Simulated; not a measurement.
# Na2Gd2S4, PBE +U: a self-consistent calculation at fixed positions

Program: an electronic-structure code (development build), plane waves with its own PAW datasets. The cell matches entry 4004089 of the Crystallography Open Database, at 1.032 times its volume per atom.

## Input

Lengths are in Å, energies in eV and positions fractional. Keys for the starting density, mixing and convergence are left out.

```yaml
crystal:
  lattice:
    - [2.02763171, -1.17066192, 13.41750736]
    - [-2.02763171, 1.17065182, 6.70875368]
    - [2.02763171, 3.51196556, 0.0]
  atoms:
    - { symbol: Na, position: [0.0, 0.0, 0.0], spin: 0.0 }
    - { symbol: Na, position: [0.5, 0.0, 0.5], spin: 0.0 }
    - { symbol: Gd, position: [0.0, 0.5, 0.5], spin: 7.0 }
    - { symbol: Gd, position: [0.5, 0.5, 0.0], spin: -7.0 }
    - { symbol: S, position: [0.24472, 0.24472, 0.0], spin: 0.0 }
    - { symbol: S, position: [0.74472, 0.24472, 0.5], spin: 0.0 }
    - { symbol: S, position: [0.25528, 0.75528, 0.5], spin: 0.0 }
    - { symbol: S, position: [0.75528, 0.75528, 0.0], spin: 0.0 }
kpoints:
  mp_grid: { grid: [3, 5, 5], shift: [0.5, 0.5, 0.0] }
magnetization:
  spin_polarized: true
scf:
  occupations: { method: methfessel_paxton, width: 0.0341 }
hamiltonian:
  pseudopotentials: { kind: paw }
  xc: pbe
  hubbard:
    projectors: all-electron-ortho-atomic
    sites: [{ species: Gd, l: f, u_eff: 5.93 }]
    double_counting: amf
basis:
  ecutwfc: 420
```

## Result

- Free energy: -25269.3677 eV per cell, -3158.6710 eV per atom (its zero depends on the PAW datasets)
- Energy extrapolated to zero smearing: -25269.3677 eV per cell
- Valence electrons: 78
- k-points at the start of the run: 38 (the crystal's symmetry wasn't imposed)
- Spin: collinear
- Total spin moment of the cell: about 0.0 μB

Electrons near each atom are the smooth valence density's integral over a sphere (radii in Å: Na 1.40, Gd 1.40, S 1.32). The spheres may overlap, only waves up to 11 Å⁻¹ are summed, and the values aren't ionic charges. The spin moments are the program's own, from other spheres that don't overlap.

| Atom | Electrons | Spin moment, μB |
|---|---|---|
| Na 1 | 8.24 | 0.00 |
| Na 2 | 8.24 | 0.00 |
| Gd 3 | 15.61 | 0.97 |
| Gd 4 | 15.61 | -0.97 |
| S 5 | 5.37 | 0.00 |
| S 6 | 5.37 | 0.00 |
| S 7 | 5.37 | 0.00 |
| S 8 | 5.37 | 0.00 |

Long-wave Fourier components of the smooth valence density, as its integral over the cell times exp(-iG·r), in electrons:

| h k l | d, Å | Re | Im |
|---|---|---|---|
| 2 1 0 | 6.709 | -16.8 | 0.00 |
| 1 0 -1 | 3.460 | -8.60 | 0.00 |
| 0 1 0 | 3.460 | -8.60 | 0.00 |
| 1 0 1 | 3.460 | -8.60 | 0.00 |
| 4 2 0 | 3.354 | 24.0 | 0.00 |
| 1 1 1 | 3.316 | 23.6 | 0.00 |
| 2 0 0 | 3.316 | 23.6 | 0.00 |
| 1 1 -1 | 3.316 | 23.6 | 0.00 |
| 3 1 -1 | 2.880 | 43.0 | 0.00 |
| 2 2 0 | 2.880 | 43.0 | 0.00 |
| 3 1 1 | 2.880 | 43.0 | 0.00 |
| 3 2 1 | 2.646 | -4.41 | 0.00 |
| 3 2 -1 | 2.646 | -4.41 | 0.00 |
| 4 1 0 | 2.646 | -4.41 | 0.00 |

This state isn't known to be the ground state.
